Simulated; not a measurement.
# Ga15Ba4, LDA: a self-consistent calculation at fixed positions

Program: an electronic-structure code (development build), plane waves with its own PAW datasets. The cell is a crystal's, with a point defect. It was generated, and needn't be a real material.

## Input

Lengths are in Å, energies in eV and positions fractional. Keys for the starting density, mixing and convergence are left out.

```yaml
crystal:
  lattice:
    - [-2.350911, 2.236192, 5.403576]
    - [6.794985, 2.102854, 5.351097]
    - [2.217572, 6.885831, -5.534594]
  atoms:
    - { symbol: Ga, position: [0.041004, 0.101255, 0.622716] }
    - { symbol: Ga, position: [0.51384, 0.637573, 0.630655] }
    - { symbol: Ga, position: [0.020837, 0.604484, 0.11831] }
    - { symbol: Ga, position: [0.994157, 0.367562, 0.854405] }
    - { symbol: Ga, position: [0.438207, 0.878681, 0.834692] }
    - { symbol: Ga, position: [0.528146, 0.349543, 0.414568] }
    - { symbol: Ga, position: [0.986135, 0.865282, 0.354955] }
    - { symbol: Ga, position: [0.855688, 0.190371, 0.315045] }
    - { symbol: Ga, position: [0.316817, 0.713137, 0.322955] }
    - { symbol: Ga, position: [0.377003, 0.182891, 0.815255] }
    - { symbol: Ga, position: [0.867352, 0.675749, 0.811452] }
    - { symbol: Ga, position: [0.089119, 0.330794, 0.180165] }
    - { symbol: Ga, position: [0.671504, 0.82197, 0.232084] }
    - { symbol: Ga, position: [0.581566, 0.323247, 0.70029] }
    - { symbol: Ga, position: [0.094324, 0.78232, 0.721268] }
    - { symbol: Ba, position: [0.96596, 0.020454, 0.966673] }
    - { symbol: Ba, position: [0.527257, 0.50458, 0.007401] }
    - { symbol: Ba, position: [0.497589, 0.042811, 0.514254] }
    - { symbol: Ba, position: [0.986621, 0.520917, 0.50374] }
kpoints:
  mp_grid: { grid: [3, 2, 2], shift: [0.5, 0.0, 0.0] }
magnetization:
  spin_polarized: false
scf:
  occupations: { method: gaussian, width: 0.0325 }
  lower_state_search: "off"
hamiltonian:
  pseudopotentials: { kind: paw }
  xc: lda
basis:
  ecutwfc: 420
```

## Result

- Free energy: -78727.4735 eV per cell, -4143.5512 eV per atom (its zero depends on the PAW datasets)
- Energy extrapolated to zero smearing: -78727.4700 eV per cell
- Valence electrons: 235
- k-points at the start of the run: 8
- Spin: not polarised

Electrons near each atom are the smooth valence density's integral over a sphere (radii in Å: Ga 1.40, Ba 1.40). The spheres may overlap, only waves up to 11 Å⁻¹ are summed, and the values aren't ionic charges.

| Atom | Electrons |
|---|---|
| Ga 1 | 12.02 |
| Ga 2 | 12.03 |
| Ga 3 | 12.09 |
| Ga 4 | 12.05 |
| Ga 5 | 12.04 |
| Ga 6 | 12.02 |
| Ga 7 | 12.47 |
| Ga 8 | 11.97 |
| Ga 9 | 12.17 |
| Ga 10 | 12.14 |
| Ga 11 | 12.27 |
| Ga 12 | 11.99 |
| Ga 13 | 12.15 |
| Ga 14 | 12.19 |
| Ga 15 | 12.18 |
| Ba 16 | 7.39 |
| Ba 17 | 7.39 |
| Ba 18 | 7.46 |
| Ba 19 | 7.42 |

Long-wave Fourier components of the smooth valence density, as the integral over the cell of the density times exp(-iG·r), in electrons:

| h k l | d, Å | Re | Im |
|---|---|---|---|
| 0 0 1 | 8.492 | -12.9 | 16.7 |
| 0 1 0 | 8.388 | -8.95 | 7.80 |
| 0 1 1 | 6.362 | -3.29 | 6.62 |
| 1 0 -1 | 5.704 | 6.99 | 13.9 |
| 0 1 -1 | 5.638 | -14.5 | -0.38 |
| 1 1 0 | 5.586 | 5.49 | -0.46 |
| 1 0 0 | 5.578 | 17.7 | 1.09 |
| 1 1 -1 | 5.421 | -48.7 | -1.62 |
| 0 0 2 | 4.246 | -47.8 | 18.7 |
| 1 -1 -1 | 4.231 | -43.8 | 3.32 |
| 0 2 0 | 4.194 | -39.2 | 6.38 |
| 1 0 -2 | 4.186 | -4.73 | 6.78 |
| 1 1 1 | 4.159 | -22.1 | -13.0 |
| 1 2 0 | 4.069 | 0.16 | -7.98 |

This state isn't known to be the ground state.
